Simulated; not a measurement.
# Bi4MnSe7, a composed functional: a self-consistent calculation at fixed positions

Program: an electronic-structure code (development build), plane waves with its own PAW datasets. The cell is a slab in vacuum. It was generated, and needn't be a real material.

## Input

Lengths are in Å, energies in eV and positions fractional. Keys for the starting density, mixing and convergence are left out.

```yaml
crystal:
  lattice:
    - [6.944942, 0.0, 0.0]
    - [2.771692, -12.033531, 0.0]
    - [0.0, 0.0, 14.842513]
  atoms:
    - { symbol: Bi, position: [0.411922, 0.886581, 0.129435] }
    - { symbol: Bi, position: [0.888383, 0.006021, 0.221719] }
    - { symbol: Bi, position: [0.974888, 0.653704, 0.01173] }
    - { symbol: Bi, position: [0.090236, 0.309376, 0.084428] }
    - { symbol: Mn, position: [0.563319, 0.486517, 0.052403] }
    - { symbol: Se, position: [0.325286, 0.662047, 0.106502] }
    - { symbol: Se, position: [0.968876, 0.227478, 0.239417] }
    - { symbol: Se, position: [0.501274, 0.101771, 0.153302] }
    - { symbol: Se, position: [0.812423, 0.785132, 0.206768] }
    - { symbol: Se, position: [0.421425, 0.382593, 0.205609] }
    - { symbol: Se, position: [0.881917, 0.492266, 0.147438] }
    - { symbol: Se, position: [0.04738, 0.97547, 0.054029] }
kpoints:
  mp_grid: { grid: [3, 2, 1], shift: [0.5, 0.0, 0.0] }
magnetization:
  spin_polarized: false
scf:
  occupations: { method: fermi_dirac, width: 0.1281 }
  lower_state_search: "off"
hamiltonian:
  pseudopotentials: { kind: paw }
  xc: { exchange: r2scan, correlation: pbe }
basis:
  ecutwfc: 500
```

## Result

- Free energy: -91876.8470 eV per cell, -7656.4039 eV per atom (its zero depends on the PAW datasets)
- Energy extrapolated to zero smearing: -91876.5487 eV per cell
- Valence electrons: 187
- k-points at the start of the run: 4
- Spin: not polarised

Electrons near each atom are the smooth valence density's integral over a sphere (radii in Å: Bi 1.40, Mn 1.40, Se 1.40). The spheres may overlap, only waves up to 11 Å⁻¹ are summed, and the values aren't ionic charges.

| Atom | Electrons |
|---|---|
| Bi 1 | 12.59 |
| Bi 2 | 12.61 |
| Bi 3 | 12.57 |
| Bi 4 | 12.69 |
| Mn 5 | 13.89 |
| Se 6 | 14.89 |
| Se 7 | 14.87 |
| Se 8 | 14.81 |
| Se 9 | 14.83 |
| Se 10 | 14.66 |
| Se 11 | 14.93 |
| Se 12 | 14.96 |

Long-wave Fourier components of the smooth valence density, as its integral over the cell times exp(-iG·r), in electrons:

| h k l | d, Å | Re | Im |
|---|---|---|---|
| 0 0 1 | 14.842 | 108 | -125 |
| 0 1 0 | 12.034 | -4.44 | 0.82 |
| 0 1 1 | 9.347 | -21.9 | 6.56 |
| 0 1 -1 | 9.347 | -2.06 | 17.8 |
| 0 0 2 | 7.421 | -17.3 | -110 |
| 1 0 0 | 6.768 | 20.3 | 4.00 |
| 1 1 0 | 6.562 | 4.95 | -0.77 |
| 0 1 2 | 6.317 | -14.6 | 26.5 |
| 0 1 -2 | 6.317 | -21.8 | 17.3 |
| 1 0 1 | 6.158 | 18.1 | -16.5 |
| 1 0 -1 | 6.158 | -0.24 | 0.00 |
| 0 2 0 | 6.017 | 14.0 | 5.72 |
| 1 1 1 | 6.001 | 5.90 | -4.45 |
| 1 1 -1 | 6.001 | 3.73 | -5.67 |

This state isn't known to be the ground state.
